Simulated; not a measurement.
# Zn2Si2Eu2, r2SCAN: a self-consistent calculation at fixed positions

Program: an electronic-structure code (development build), plane waves with its own PAW datasets. The cell is strained, with displaced atoms. It was generated, and needn't be a real material.

## Input

Lengths are in Å, energies in eV and positions fractional. Keys for the starting density, mixing and convergence are left out.

```yaml
crystal:
  lattice:
    - [2.257225, 3.765822, -0.020762]
    - [-2.120136, 3.686673, 0.056116]
    - [-0.153969, 0.04088, 8.533]
  atoms:
    - { symbol: Zn, position: [0.307091, 0.446458, 0.211835] }
    - { symbol: Zn, position: [0.625384, 0.771969, 0.767073] }
    - { symbol: Si, position: [0.308041, 0.331585, 0.751903] }
    - { symbol: Si, position: [0.651243, 0.698152, 0.297637] }
    - { symbol: Eu, position: [0.006842, 0.0116, 0.997907] }
    - { symbol: Eu, position: [0.92524, 0.085711, 0.495505] }
kpoints:
  mp_grid: { grid: [5, 5, 2], shift: [0.5, 0.0, 0.0] }
magnetization:
  spin_polarized: true
scf:
  occupations: { method: fermi_dirac, width: 0.0381 }
hamiltonian:
  pseudopotentials: { kind: paw }
  xc: r2scan
basis:
  ecutwfc: 500
```

## Result

- Free energy: -25491.5927 eV per cell, -4248.5988 eV per atom (its zero depends on the PAW datasets)
- Energy extrapolated to zero smearing: -25491.5833 eV per cell
- Valence electrons: 66
- k-points at the start of the run: 26
- Spin: collinear
- Total spin moment of the cell: about 14.1 μB

Electrons near each atom are the smooth valence density's integral over a sphere (radii in Å: Zn 1.40, Si 1.40, Eu 1.40). The spheres may overlap, only waves up to 11 Å⁻¹ are summed, and the values aren't ionic charges. The spin moments are the program's own, from other spheres that don't overlap.

| Atom | Electrons | Spin moment, μB |
|---|---|---|
| Zn 1 | 11.36 | 0.03 |
| Zn 2 | 11.51 | 0.00 |
| Si 3 | 3.44 | -0.04 |
| Si 4 | 3.27 | -0.04 |
| Eu 5 | 14.80 | 6.71 |
| Eu 6 | 14.80 | 6.69 |

Long-wave Fourier components of the smooth valence density, as its integral over the cell times exp(-iG·r), in electrons:

| h k l | d, Å | Re | Im |
|---|---|---|---|
| 0 0 1 | 8.529 | 2.94 | 0.16 |
| 0 0 2 | 4.264 | 2.31 | -0.10 |
| 1 0 0 | 3.833 | 10.2 | 2.37 |
| 1 1 0 | 3.724 | 13.2 | 1.56 |
| 0 1 0 | 3.712 | 12.2 | -0.40 |
| 1 0 -1 | 3.531 | 11.8 | -4.17 |
| 1 0 1 | 3.463 | -11.8 | -10.3 |
| 0 1 1 | 3.449 | -9.39 | 13.7 |
| 1 1 1 | 3.426 | 11.3 | -6.20 |
| 1 1 -1 | 3.400 | -12.3 | 9.14 |
| 0 1 -1 | 3.360 | 8.90 | -4.61 |
| 1 0 -2 | 2.888 | 32.3 | 4.75 |
| 0 1 2 | 2.851 | 20.4 | -6.53 |
| 0 0 3 | 2.843 | -7.35 | -2.37 |

This state isn't known to be the ground state.
